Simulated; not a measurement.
# Pd2Si2Th, a composed functional: a self-consistent calculation at fixed positions

Program: an electronic-structure code (development build), plane waves with its own PAW datasets. The cell matches entry 1539346 of the Crystallography Open Database, at 1.037 times its volume per atom.

## Input

Lengths are in Å, energies in eV and positions fractional. Keys for the starting density, mixing and convergence are left out.

```yaml
crystal:
  lattice:
    - [-2.11914169, 2.11914169, 5.02075127]
    - [2.11914169, -2.11914169, 5.02075127]
    - [2.11914169, 2.11914169, -5.02075127]
  atoms:
    - { symbol: Pd, position: [0.75, 0.25, 0.5], spin: 1.0 }
    - { symbol: Pd, position: [0.25, 0.75, 0.5], spin: -1.0 }
    - { symbol: Si, position: [0.375, 0.375, 0.0] }
    - { symbol: Si, position: [0.625, 0.625, 0.0] }
    - { symbol: Th, position: [0.0, 0.0, 0.0] }
kpoints:
  mp_grid: { grid: [3, 3, 4], shift: [0, 0, 0] }
magnetization:
  spin_polarized: true
scf:
  occupations: { method: fermi_dirac }
hamiltonian:
  pseudopotentials: { kind: paw }
  xc: { preset: r2scan0, exx: 0.33 }
basis:
  ecutwfc: 500
```

## Result

The hybrid ran on the mesh above. Its free energy and density were then corrected to a 5×5×6 mesh, by adding the change that an r2SCAN run showed between the two meshes.

- Free energy: -28491.7596 eV per cell, -5698.3519 eV per atom (its zero depends on the PAW datasets)
- Valence electrons: 56
- k-points at the start of the run: 14
- Spin: collinear
- Total spin moment of the cell: about 0.2 μB

Electrons near each atom are the smooth valence density's integral over a sphere (radii in Å: Pd 1.40, Si 1.40, Th 1.40). The spheres may overlap, only waves up to 11 Å⁻¹ are summed, and the values aren't ionic charges. The spin moments are the program's own, from other spheres that don't overlap.

| Atom | Electrons | Spin moment, μB |
|---|---|---|
| Pd 1 | 17.66 | 0.02 |
| Pd 2 | 17.66 | 0.02 |
| Si 3 | 3.61 | 0.01 |
| Si 4 | 3.61 | 0.01 |
| Th 5 | 8.36 | 0.03 |

Long-wave Fourier components of the smooth valence density, as its integral over the cell times exp(-iG·r), in electrons:

| h k l | d, Å | Re | Im |
|---|---|---|---|
| 1 1 -1 | 5.021 | -23.0 | 0.00 |
| 0 1 0 | 3.905 | 3.08 | 0.00 |
| 0 1 -1 | 3.905 | 3.08 | 0.00 |
| 1 0 0 | 3.905 | 3.08 | 0.00 |
| 1 0 -1 | 3.905 | 3.08 | 0.00 |
| 0 0 1 | 2.997 | -17.7 | 0.00 |
| 1 -1 0 | 2.997 | -17.7 | 0.00 |
| 1 2 -2 | 2.627 | 3.57 | 0.00 |
| 1 2 -1 | 2.627 | 3.57 | 0.00 |
| 2 1 -2 | 2.627 | 3.57 | 0.00 |
| 2 1 -1 | 2.627 | 3.57 | 0.00 |
| 0 2 -1 | 2.573 | 22.9 | 0.00 |
| 1 1 0 | 2.573 | 22.9 | 0.00 |
| 1 1 -2 | 2.573 | 22.9 | 0.00 |

This state isn't known to be the ground state.
